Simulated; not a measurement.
# Cl12Os3, PBE: a self-consistent calculation at fixed positions

Program: an electronic-structure code (development build), plane waves with its own PAW datasets. The cell is a slab in vacuum. It was generated, and needn't be a real material.

## Input

Lengths are in Å, energies in eV and positions fractional. Keys for the starting density, mixing and convergence are left out.

```yaml
crystal:
  lattice:
    - [5.884755, 0.0, 0.0]
    - [-0.274644, 5.884377, 0.0]
    - [0.0, 0.0, 26.40038241]
  atoms:
    - { symbol: Cl, position: [0.192012, 0.823824, 0.32196503] }
    - { symbol: Cl, position: [0.157656, 0.808273, 0.46391063] }
    - { symbol: Cl, position: [0.207633, 0.794636, 0.61117284] }
    - { symbol: Cl, position: [0.81376, 0.184703, 0.32664759] }
    - { symbol: Cl, position: [0.7613, 0.159577, 0.47137626] }
    - { symbol: Cl, position: [0.798326, 0.132295, 0.60805676] }
    - { symbol: Os, position: [0.032652, 0.040115, 0.397457] }
    - { symbol: Os, position: [0.979787, 0.995627, 0.53568354] }
    - { symbol: Os, position: [0.977604, 0.986352, 0.66785908] }
    - { symbol: Cl, position: [0.285652, 0.296532, 0.39578307] }
    - { symbol: Cl, position: [0.280939, 0.303882, 0.5306138] }
    - { symbol: Cl, position: [0.284428, 0.267208, 0.67238091] }
    - { symbol: Cl, position: [0.719768, 0.700611, 0.39228158] }
    - { symbol: Cl, position: [0.668953, 0.733908, 0.53340664] }
    - { symbol: Cl, position: [0.700723, 0.674348, 0.67803497] }
kpoints:
  mp_grid: { grid: [3, 3, 1], shift: [0.0, 0.5, 0.0] }
magnetization:
  spin_polarized: false
scf:
  occupations: { method: fermi_dirac, width: 0.0106 }
  lower_state_search: "off"
hamiltonian:
  pseudopotentials: { kind: paw }
  xc: pbe
efield:
  axis: 3
  dipole_correction: true
  amplitude: -0.123
basis:
  ecutwfc: 420
```

## Result

- Free energy: -47107.0571 eV per cell, -3140.4705 eV per atom (its zero depends on the PAW datasets)
- Energy extrapolated to zero smearing: -47107.0508 eV per cell
- Valence electrons: 132
- k-points at the start of the run: 5
- Spin: not polarised

Electrons near each atom are the smooth valence density's integral over a sphere (radii in Å: Cl 1.28, Os 1.40). The spheres may overlap, only waves up to 11 Å⁻¹ are summed, and the values aren't ionic charges.

| Atom | Electrons |
|---|---|
| Cl 1 | 6.02 |
| Cl 2 | 6.21 |
| Cl 3 | 6.15 |
| Cl 4 | 6.06 |
| Cl 5 | 6.16 |
| Cl 6 | 6.44 |
| Os 7 | 14.68 |
| Os 8 | 14.63 |
| Os 9 | 14.80 |
| Cl 10 | 6.32 |
| Cl 11 | 6.12 |
| Cl 12 | 6.15 |
| Cl 13 | 6.07 |
| Cl 14 | 6.18 |
| Cl 15 | 6.14 |

Long-wave Fourier components of the smooth valence density, as its integral over the cell times exp(-iG·r), in electrons:

| h k l | d, Å | Re | Im |
|---|---|---|---|
| 0 0 1 | 26.400 | -97.2 | 7.99 |
| 0 0 2 | 13.200 | 24.8 | -5.29 |
| 0 0 3 | 8.800 | 24.2 | -5.15 |
| 0 0 4 | 6.600 | -22.1 | 9.68 |
| 0 1 0 | 5.884 | 46.0 | -0.26 |
| 1 0 0 | 5.878 | 41.5 | 1.05 |
| 0 1 1 | 5.743 | -37.8 | 4.03 |
| 0 1 -1 | 5.743 | -31.5 | -2.71 |
| 1 0 1 | 5.738 | -33.9 | 1.21 |
| 1 0 -1 | 5.738 | -27.3 | -2.58 |
| 0 1 2 | 5.375 | 14.9 | -4.85 |
| 0 1 -2 | 5.375 | 5.83 | 2.87 |
| 1 0 2 | 5.370 | 11.5 | -0.75 |
| 1 0 -2 | 5.370 | 3.61 | 1.35 |

This state isn't known to be the ground state.
